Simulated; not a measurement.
# SnLiMgNa, a composed functional: a self-consistent calculation at fixed positions

Program: an electronic-structure code (development build), plane waves with its own PAW datasets. The cell is a known structure type with other elements put in, then strained and with its atoms displaced. It was generated, and needn't be a real material.

## Input

Lengths are in Å, energies in eV and positions fractional. Keys for the starting density, mixing and convergence are left out.

```yaml
crystal:
  lattice:
    - [-0.026403, 3.389645, 3.378716]
    - [3.38216, -0.012305, 3.364618]
    - [3.371607, 3.364994, -0.001752]
  atoms:
    - { symbol: Sn, position: [0.936052, 0.996207, 0.989184] }
    - { symbol: Li, position: [0.70476, 0.779924, 0.753695] }
    - { symbol: Mg, position: [0.45041, 0.507589, 0.545353] }
    - { symbol: Na, position: [0.196112, 0.306814, 0.257869] }
kpoints:
  mp_grid: { grid: [5, 5, 5], shift: [0.0, 0.0, 0.5] }
magnetization:
  spin_polarized: false
scf:
  occupations: { method: fermi_dirac }
  lower_state_search: "off"
hamiltonian:
  pseudopotentials: { kind: paw }
  xc: { exchange: r2scan, correlation: pbe }
basis:
  ecutwfc: 500
```

## Result

- Free energy: -9658.7715 eV per cell, -2414.6929 eV per atom (its zero depends on the PAW datasets)
- Energy extrapolated to zero smearing: -9658.7580 eV per cell
- Valence electrons: 36
- k-points at the start of the run: 63
- Spin: not polarised

Electrons near each atom are the smooth valence density's integral over a sphere (radii in Å: Sn 1.40, Li 1.40, Mg 1.40, Na 1.40). The spheres may overlap, only waves up to 11 Å⁻¹ are summed, and the values aren't ionic charges.

| Atom | Electrons |
|---|---|
| Sn 1 | 12.36 |
| Li 2 | 2.78 |
| Mg 3 | 8.81 |
| Na 4 | 8.53 |

Long-wave Fourier components of the smooth valence density, as its integral over the cell times exp(-iG·r), in electrons:

| h k l | d, Å | Re | Im |
|---|---|---|---|
| 1 0 0 | 3.930 | 3.62 | -3.29 |
| 0 1 0 | 3.908 | 0.05 | -4.11 |
| 0 0 1 | 3.892 | 2.14 | -2.23 |
| 1 1 1 | 3.890 | 1.63 | 10.1 |
| 0 1 1 | 3.390 | 7.66 | 1.56 |
| 1 0 1 | 3.383 | 6.86 | 1.76 |
| 1 1 0 | 3.373 | 6.41 | 5.59 |
| 1 -1 0 | 2.408 | 18.0 | 9.17 |
| 1 0 -1 | 2.396 | 18.4 | 8.42 |
| 2 1 1 | 2.393 | 17.3 | 8.97 |
| 1 2 1 | 2.385 | 18.9 | 0.08 |
| 0 1 -1 | 2.384 | 19.8 | -0.84 |
| 1 1 2 | 2.382 | 18.9 | 0.85 |
| 1 -1 -1 | 2.052 | -2.61 | 0.82 |

This state isn't known to be the ground state.
